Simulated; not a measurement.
# Zn16O16, PBE +U: a self-consistent calculation at fixed positions

Program: an electronic-structure code (development build), plane waves with its own PAW datasets. The cell is a crystal's, with a point defect. It was generated, and needn't be a real material.

## Input

Lengths are in Å, energies in eV and positions fractional. Keys for the starting density, mixing and convergence are left out.

```yaml
crystal:
  lattice:
    - [6.48669351, 0.0, 0.0]
    - [-3.24334675, 5.61764137, 0.0]
    - [0.0, 0.0, 10.47601002]
  atoms:
    - { symbol: Zn, position: [0.166666667, 0.833333333, 0.0] }
    - { symbol: Zn, position: [0.166666667, 0.833333333, 0.5] }
    - { symbol: Zn, position: [0.189862718, 0.344931359, 0.004210083] }
    - { symbol: Zn, position: [0.166666667, 0.333333333, 0.5] }
    - { symbol: Zn, position: [0.655068641, 0.810137282, 0.004210083] }
    - { symbol: Zn, position: [0.666666667, 0.833333333, 0.5] }
    - { symbol: Zn, position: [0.655068641, 0.344931359, 0.004210083] }
    - { symbol: Zn, position: [0.666666667, 0.333333333, 0.5] }
    - { symbol: Zn, position: [0.333333333, 0.666666667, 0.25] }
    - { symbol: Zn, position: [0.333333333, 0.666666667, 0.75] }
    - { symbol: Zn, position: [0.333333333, 0.166666667, 0.25] }
    - { symbol: Zn, position: [0.333333333, 0.166666667, 0.75] }
    - { symbol: Zn, position: [0.833333333, 0.666666667, 0.25] }
    - { symbol: Zn, position: [0.833333333, 0.666666667, 0.75] }
    - { symbol: Zn, position: [0.833333333, 0.166666667, 0.25] }
    - { symbol: Zn, position: [0.833333333, 0.166666667, 0.736868205] }
    - { symbol: O, position: [0.166666667, 0.833333333, 0.1895] }
    - { symbol: O, position: [0.166666667, 0.833333333, 0.6895] }
    - { symbol: O, position: [0.166666667, 0.333333333, 0.1895] }
    - { symbol: O, position: [0.166666667, 0.333333333, 0.6895] }
    - { symbol: O, position: [0.666666667, 0.833333333, 0.1895] }
    - { symbol: O, position: [0.666666667, 0.833333333, 0.6895] }
    - { symbol: O, position: [0.666666667, 0.333333333, 0.1895] }
    - { symbol: O, position: [0.666666667, 0.333333333, 0.6895] }
    - { symbol: O, position: [0.333333333, 0.666666667, 0.4395] }
    - { symbol: O, position: [0.333333333, 0.666666667, 0.9395] }
    - { symbol: O, position: [0.333333333, 0.166666667, 0.4395] }
    - { symbol: O, position: [0.333333333, 0.166666667, 0.9395] }
    - { symbol: O, position: [0.833333333, 0.666666667, 0.4395] }
    - { symbol: O, position: [0.833333333, 0.666666667, 0.9395] }
    - { symbol: O, position: [0.833333333, 0.166666667, 0.4395] }
    - { symbol: O, position: [0.833333333, 0.166666667, 0.9395], spin: 1.0 }
kpoints:
  mp_grid: { grid: [3, 3, 2], shift: [0.0, 0.0, 0.5] }
magnetization:
  spin_polarized: true
scf:
  occupations: { method: fermi_dirac, width: 0.0269 }
hamiltonian:
  pseudopotentials: { kind: paw }
  xc: pbe
  hubbard:
    projectors: all-electron-ortho-atomic
    sites: [{ species: O, l: p, u_eff: 8.62 }]
basis:
  ecutwfc: 420
total_charge: 1
```

## Result

- Free energy: -62160.6539 eV per cell, -1942.5204 eV per atom (its zero depends on the PAW datasets)
- Energy extrapolated to zero smearing: -62160.6539 eV per cell
- Valence electrons: 287
- k-points at the start of the run: 4
- Spin: collinear

Electrons near each atom are the smooth valence density's integral over a sphere (radii in Å: Zn 1.40, O 0.95). The spheres may overlap, only waves up to 11 Å⁻¹ are summed, and the values aren't ionic charges. The spin moments are the program's own, from other spheres that don't overlap.

| Atom | Electrons | Spin moment, μB |
|---|---|---|
| Zn 1 | 11.72 | 0.00 |
| Zn 2 | 11.73 | 0.00 |
| Zn 3 | 11.76 | 0.01 |
| Zn 4 | 11.73 | 0.00 |
| Zn 5 | 11.76 | 0.01 |
| Zn 6 | 11.73 | 0.00 |
| Zn 7 | 11.76 | 0.01 |
| Zn 8 | 11.73 | 0.00 |
| Zn 9 | 11.74 | 0.00 |
| Zn 10 | 11.73 | 0.00 |
| Zn 11 | 11.74 | 0.00 |
| Zn 12 | 11.73 | 0.00 |
| Zn 13 | 11.74 | 0.00 |
| Zn 14 | 11.73 | 0.00 |
| Zn 15 | 11.72 | 0.00 |
| Zn 16 | 11.71 | 0.04 |
| O 17 | 5.82 | 0.00 |
| O 18 | 5.82 | 0.00 |
| O 19 | 5.83 | 0.01 |
| O 20 | 5.83 | 0.01 |
| O 21 | 5.83 | 0.01 |
| O 22 | 5.83 | 0.01 |
| O 23 | 5.83 | 0.01 |
| O 24 | 5.83 | 0.01 |
| O 25 | 5.83 | 0.00 |
| O 26 | 5.84 | 0.00 |
| O 27 | 5.83 | 0.00 |
| O 28 | 5.84 | 0.00 |
| O 29 | 5.83 | 0.00 |
| O 30 | 5.84 | 0.00 |
| O 31 | 5.82 | 0.00 |
| O 32 | 5.53 | 0.76 |

Long-wave Fourier components of the smooth valence density, as its integral over the cell times exp(-iG·r), in electrons:

| h k l | d, Å | Re | Im |
|---|---|---|---|
| 0 0 1 | 10.476 | -1.18 | -1.05 |
| 1 0 0 | 5.618 | -2.76 | -1.76 |
| 0 1 0 | 5.618 | -2.76 | 1.76 |
| 1 -1 0 | 5.618 | 2.76 | -1.76 |
| 0 0 2 | 5.238 | -0.06 | -3.44 |
| 1 0 1 | 4.951 | -2.77 | -2.23 |
| 1 0 -1 | 4.951 | -3.42 | -2.48 |
| 0 1 1 | 4.951 | -3.42 | 2.48 |
| 0 1 -1 | 4.951 | -2.77 | 2.23 |
| 1 -1 1 | 4.951 | 3.42 | -2.48 |
| 1 -1 -1 | 4.951 | 2.77 | -2.23 |
| 0 1 2 | 3.831 | -4.16 | 0.84 |
| 0 1 -2 | 3.831 | -0.57 | 1.82 |
| 1 0 2 | 3.831 | -0.57 | -1.82 |

This state isn't known to be the ground state.
